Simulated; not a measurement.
# Ba2CuWB6, PBE: a self-consistent calculation at fixed positions

Program: an electronic-structure code (development build), plane waves with its own PAW datasets. The cell is a known structure type with other elements put in, at an estimated volume. It was generated, and needn't be a real material.

## Input

Lengths are in Å, energies in eV and positions fractional. Keys for the starting density, mixing and convergence are left out.

```yaml
crystal:
  lattice:
    - [0.0, 5.471644, 0.0]
    - [5.471644, 0.0, 0.0]
    - [2.735822, 2.735822, -4.246321]
  atoms:
    - { symbol: Ba, position: [0.75, 0.25, 0.5] }
    - { symbol: Ba, position: [0.25, 0.75, 0.5] }
    - { symbol: Cu, position: [0.0, 0.0, 0.0] }
    - { symbol: W, position: [0.5, 0.5, 0.0] }
    - { symbol: B, position: [0.238, 0.272, 0.0] }
    - { symbol: B, position: [0.272, 0.762, 0.0] }
    - { symbol: B, position: [0.762, 0.728, 0.0] }
    - { symbol: B, position: [0.728, 0.238, 0.0] }
    - { symbol: B, position: [0.28, 0.28, 0.44] }
    - { symbol: B, position: [0.72, 0.72, 0.56] }
kpoints:
  mp_grid: { grid: [4, 4, 4], shift: [0.0, 0.0, 0.0] }
magnetization:
  spin_polarized: false
scf:
  occupations: { method: fermi_dirac }
  lower_state_search: "off"
hamiltonian:
  pseudopotentials: { kind: paw }
  xc: pbe
basis:
  ecutwfc: 420
```

## Result

- Free energy: -29831.1771 eV per cell, -2983.1177 eV per atom (its zero depends on the PAW datasets)
- Energy extrapolated to zero smearing: -29831.1133 eV per cell
- Valence electrons: 71
- k-points at the start of the run: 14
- Spin: not polarised

Electrons near each atom are the smooth valence density's integral over a sphere (radii in Å: Ba 1.40, Cu 1.40, W 1.40, B 1.15). The spheres may overlap, only waves up to 11 Å⁻¹ are summed, and the values aren't ionic charges.

| Atom | Electrons |
|---|---|
| Ba 1 | 7.70 |
| Ba 2 | 7.70 |
| Cu 3 | 19.48 |
| W 4 | 14.48 |
| B 5 | 2.97 |
| B 6 | 2.97 |
| B 7 | 2.97 |
| B 8 | 2.97 |
| B 9 | 2.93 |
| B 10 | 2.93 |

Long-wave Fourier components of the smooth valence density, as its integral over the cell times exp(-iG·r), in electrons:

| h k l | d, Å | Re | Im |
|---|---|---|---|
| 0 1 0 | 4.600 | 5.08 | 0.00 |
| 0 1 1 | 4.600 | 5.08 | 0.00 |
| 1 0 0 | 4.600 | 5.08 | 0.00 |
| 1 0 1 | 4.600 | 5.08 | 0.00 |
| 0 0 1 | 4.246 | 19.4 | 0.00 |
| 1 1 1 | 3.869 | 18.8 | 0.00 |
| 1 -1 0 | 3.869 | 18.8 | 0.00 |
| 1 1 0 | 2.860 | 25.2 | 0.00 |
| 1 1 2 | 2.860 | 25.2 | 0.00 |
| 1 -1 1 | 2.860 | 25.2 | 0.00 |
| 1 -1 -1 | 2.860 | 25.2 | 0.00 |
| 0 2 1 | 2.736 | 24.1 | 0.00 |
| 2 0 1 | 2.736 | 24.1 | 0.00 |
| 0 1 2 | 2.514 | 8.26 | 0.00 |

This state isn't known to be the ground state.
